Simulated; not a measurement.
# Se6Al4, r2SCAN50: a self-consistent calculation at fixed positions

Program: an electronic-structure code (development build), plane waves with its own PAW datasets. The cell is strained, with displaced atoms. It was generated, and needn't be a real material.

## Input

Lengths are in Å, energies in eV and positions fractional. Keys for the starting density, mixing and convergence are left out.

```yaml
crystal:
  lattice:
    - [0.000267, 6.68513, 0.001215]
    - [5.799717, -3.342333, -0.000755]
    - [3.755185, -0.000981, -6.228124]
  atoms:
    - { symbol: Se, position: [0.749355, 0.301466, 0.033474] }
    - { symbol: Se, position: [0.59672, 0.336412, 0.516563] }
    - { symbol: Se, position: [0.090868, 0.010665, 0.002244] }
    - { symbol: Se, position: [0.90822, 0.01472, 0.512967] }
    - { symbol: Se, position: [0.389578, 0.655839, 0.00889] }
    - { symbol: Se, position: [0.267398, 0.651941, 0.485538] }
    - { symbol: Al, position: [0.421827, 0.043695, 0.902262] }
    - { symbol: Al, position: [0.618008, 0.113663, 0.364364] }
    - { symbol: Al, position: [0.130011, 0.466951, 0.866729] }
    - { symbol: Al, position: [0.274223, 0.386097, 0.401812] }
kpoints:
  mp_grid: { grid: [2, 2, 2], shift: [0, 0, 0] }
magnetization:
  spin_polarized: false
scf:
  occupations: { method: fermi_dirac, width: 0.1085 }
hamiltonian:
  pseudopotentials: { kind: paw }
  xc: r2scan50
basis:
  ecutwfc: 500
```

## Result

The hybrid ran on the mesh above. Its free energy and density were then corrected to a 3×4×3 mesh, by adding the change that an r2SCAN run showed between the two meshes.

- Free energy: -35028.7614 eV per cell, -3502.8761 eV per atom (its zero depends on the PAW datasets)
- Valence electrons: 108
- k-points at the start of the run: 8
- Spin: not polarised

Electrons near each atom are the smooth valence density's integral over a sphere (radii in Å: Se 1.40, Al 1.40). The spheres may overlap, only waves up to 11 Å⁻¹ are summed, and the values aren't ionic charges.

| Atom | Electrons |
|---|---|
| Se 1 | 15.46 |
| Se 2 | 15.28 |
| Se 3 | 15.18 |
| Se 4 | 15.22 |
| Se 5 | 15.43 |
| Se 6 | 15.35 |
| Al 7 | 2.47 |
| Al 8 | 2.60 |
| Al 9 | 2.40 |
| Al 10 | 2.59 |

Long-wave Fourier components of the smooth valence density, as the integral over the cell of the density times exp(-iG·r), in electrons:

| h k l | d, Å | Re | Im |
|---|---|---|---|
| 0 0 1 | 6.228 | -0.15 | -2.71 |
| 1 0 0 | 5.547 | -1.81 | -3.33 |
| 1 -1 0 | 5.545 | -4.99 | 8.15 |
| 0 1 1 | 5.511 | 2.96 | 2.34 |
| 0 1 0 | 4.967 | 0.66 | -7.03 |
| 1 -1 -1 | 4.904 | -4.49 | -5.99 |
| 1 0 1 | 4.902 | 3.32 | -4.17 |
| 1 0 -1 | 3.652 | 1.84 | -5.07 |
| 1 -1 1 | 3.651 | -0.96 | 1.94 |
| 0 1 2 | 3.606 | -5.69 | -2.98 |
| 1 1 1 | 3.347 | -1.08 | -33.1 |
| 1 -2 -1 | 3.346 | 1.33 | -35.5 |
| 2 -1 0 | 3.343 | 38.6 | -1.25 |
| 0 1 -1 | 3.167 | 2.80 | -1.70 |

This state isn't known to be the ground state.
